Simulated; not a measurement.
# Ge3Cl6Rb2, PBE: a self-consistent calculation at fixed positions

Program: an electronic-structure code (development build), plane waves with its own PAW datasets. The cell is a crystal's, with a point defect. It was generated, and needn't be a real material.

## Input

Lengths are in Å, energies in eV and positions fractional. Keys for the starting density, mixing and convergence are left out.

```yaml
crystal:
  lattice:
    - [7.994333, -0.128305, -0.025948]
    - [-0.111488, 7.317531, 0.218302]
    - [-1.651123, 0.201258, 5.756311]
  atoms:
    - { symbol: Ge, position: [0.124766, 0.237273, 0.095366] }
    - { symbol: Ge, position: [0.855155, 0.762045, 0.882697] }
    - { symbol: Cl, position: [0.143013, 0.231883, 0.691767] }
    - { symbol: Cl, position: [0.87389, 0.744658, 0.316061] }
    - { symbol: Cl, position: [0.367785, 0.041841, 0.158633] }
    - { symbol: Cl, position: [0.640572, 0.484498, 0.838382] }
    - { symbol: Cl, position: [0.66753, 0.018506, 0.793273] }
    - { symbol: Cl, position: [0.353155, 0.465358, 0.183474] }
    - { symbol: Rb, position: [0.677979, 0.221061, 0.296112] }
    - { symbol: Rb, position: [0.300865, 0.735408, 0.687151] }
    - { symbol: Ge, position: [0.502809, 0.806491, 0.34093] }
kpoints:
  mp_grid: { grid: [3, 3, 3], shift: [0.0, 0.5, 0.5] }
magnetization:
  spin_polarized: false
scf:
  occupations: { method: fermi_dirac }
  lower_state_search: "off"
hamiltonian:
  pseudopotentials: { kind: paw }
  xc: pbe
basis:
  ecutwfc: 420
```

## Result

- Free energy: -25904.2394 eV per cell, -2354.9309 eV per atom (its zero depends on the PAW datasets)
- Energy extrapolated to zero smearing: -25904.1288 eV per cell
- Valence electrons: 102
- k-points at the start of the run: 14
- Spin: not polarised

Electrons near each atom are the smooth valence density's integral over a sphere (radii in Å: Ge 1.40, Cl 1.28, Rb 1.40). The spheres may overlap, only waves up to 11 Å⁻¹ are summed, and the values aren't ionic charges.

| Atom | Electrons |
|---|---|
| Ge 1 | 12.62 |
| Ge 2 | 12.47 |
| Cl 3 | 6.18 |
| Cl 4 | 6.16 |
| Cl 5 | 6.42 |
| Cl 6 | 6.17 |
| Cl 7 | 6.20 |
| Cl 8 | 6.22 |
| Rb 9 | 7.51 |
| Rb 10 | 7.47 |
| Ge 11 | 12.85 |

Long-wave Fourier components of the smooth valence density, as its integral over the cell times exp(-iG·r), in electrons:

| h k l | d, Å | Re | Im |
|---|---|---|---|
| 1 0 0 | 7.677 | -8.57 | 1.25 |
| 0 1 0 | 7.305 | 7.42 | 7.88 |
| 0 0 1 | 5.743 | 13.5 | -8.74 |
| 1 0 -1 | 5.370 | 19.2 | -11.2 |
| 1 -1 0 | 5.328 | 12.8 | 11.0 |
| 1 1 0 | 5.257 | -17.8 | -6.79 |
| 0 1 1 | 4.653 | -9.65 | -12.7 |
| 1 -1 -1 | 4.468 | 11.4 | -10.6 |
| 0 1 -1 | 4.389 | 5.93 | -6.14 |
| 1 1 -1 | 4.197 | -3.51 | -2.14 |
| 1 0 1 | 4.086 | 3.94 | 10.5 |
| 2 0 0 | 3.838 | -5.28 | -1.11 |
| 2 0 -1 | 3.702 | -9.77 | 13.4 |
| 0 2 0 | 3.652 | -31.1 | 2.30 |

This state isn't known to be the ground state.
